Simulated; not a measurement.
# InSbTeSe2, r2SCAN: a self-consistent calculation at fixed positions

Program: an electronic-structure code (development build), plane waves with its own PAW datasets. The cell is a crystal's, with a point defect. It was generated, and needn't be a real material.

## Input

Lengths are in Å, energies in eV and positions fractional. Keys for the starting density, mixing and convergence are left out.

```yaml
crystal:
  lattice:
    - [2.08329, 3.634243, -0.000384]
    - [-2.10117, 3.644566, 0.003377]
    - [-0.003032, -2.422137, 10.007477]
  atoms:
    - { symbol: In, position: [0.346373, 0.393182, 0.162603] }
    - { symbol: Sb, position: [0.596517, 0.576506, 0.801512] }
    - { symbol: Te, position: [0.232688, 0.191431, 0.626279] }
    - { symbol: Se, position: [0.807265, 0.787064, 0.345518] }
    - { symbol: Se, position: [0.033768, 0.976185, 0.995666] }
kpoints:
  mp_grid: { grid: [5, 5, 2], shift: [0.5, 0.0, 0.5] }
magnetization:
  spin_polarized: false
scf:
  occupations: { method: fermi_dirac, width: 0.0126 }
  lower_state_search: "off"
hamiltonian:
  pseudopotentials: { kind: paw }
  xc: r2scan
basis:
  ecutwfc: 500
```

## Result

- Free energy: -30063.3826 eV per cell, -6012.6765 eV per atom (its zero depends on the PAW datasets)
- Energy extrapolated to zero smearing: -30063.3826 eV per cell
- Valence electrons: 76
- k-points at the start of the run: 25
- Spin: not polarised

Electrons near each atom are the smooth valence density's integral over a sphere (radii in Å: In 1.40, Sb 1.40, Te 1.40, Se 1.40). The spheres may overlap, only waves up to 11 Å⁻¹ are summed, and the values aren't ionic charges.

| Atom | Electrons |
|---|---|
| In 1 | 11.16 |
| Sb 2 | 12.89 |
| Te 3 | 14.00 |
| Se 4 | 14.83 |
| Se 5 | 14.98 |

Long-wave Fourier components of the smooth valence density, as its integral over the cell times exp(-iG·r), in electrons:

| h k l | d, Å | Re | Im |
|---|---|---|---|
| 0 0 1 | 10.008 | 6.89 | 1.36 |
| 0 0 2 | 5.004 | -5.72 | -1.10 |
| 1 1 -1 | 3.613 | 0.72 | -6.12 |
| 0 1 0 | 3.610 | 2.97 | 2.83 |
| 1 0 0 | 3.594 | 4.09 | -3.25 |
| 1 1 0 | 3.538 | -3.39 | 0.70 |
| 0 1 -1 | 3.532 | -6.45 | 2.80 |
| 1 0 -1 | 3.520 | -2.12 | 2.66 |
| 0 0 3 | 3.336 | 14.3 | -0.67 |
| 0 1 1 | 3.274 | 8.92 | -1.08 |
| 1 1 -2 | 3.274 | 10.2 | -3.79 |
| 1 0 1 | 3.259 | 8.67 | -8.90 |
| 1 1 1 | 3.114 | 45.9 | 6.56 |
| 0 1 -2 | 3.107 | 45.1 | -3.31 |

This state isn't known to be the ground state.
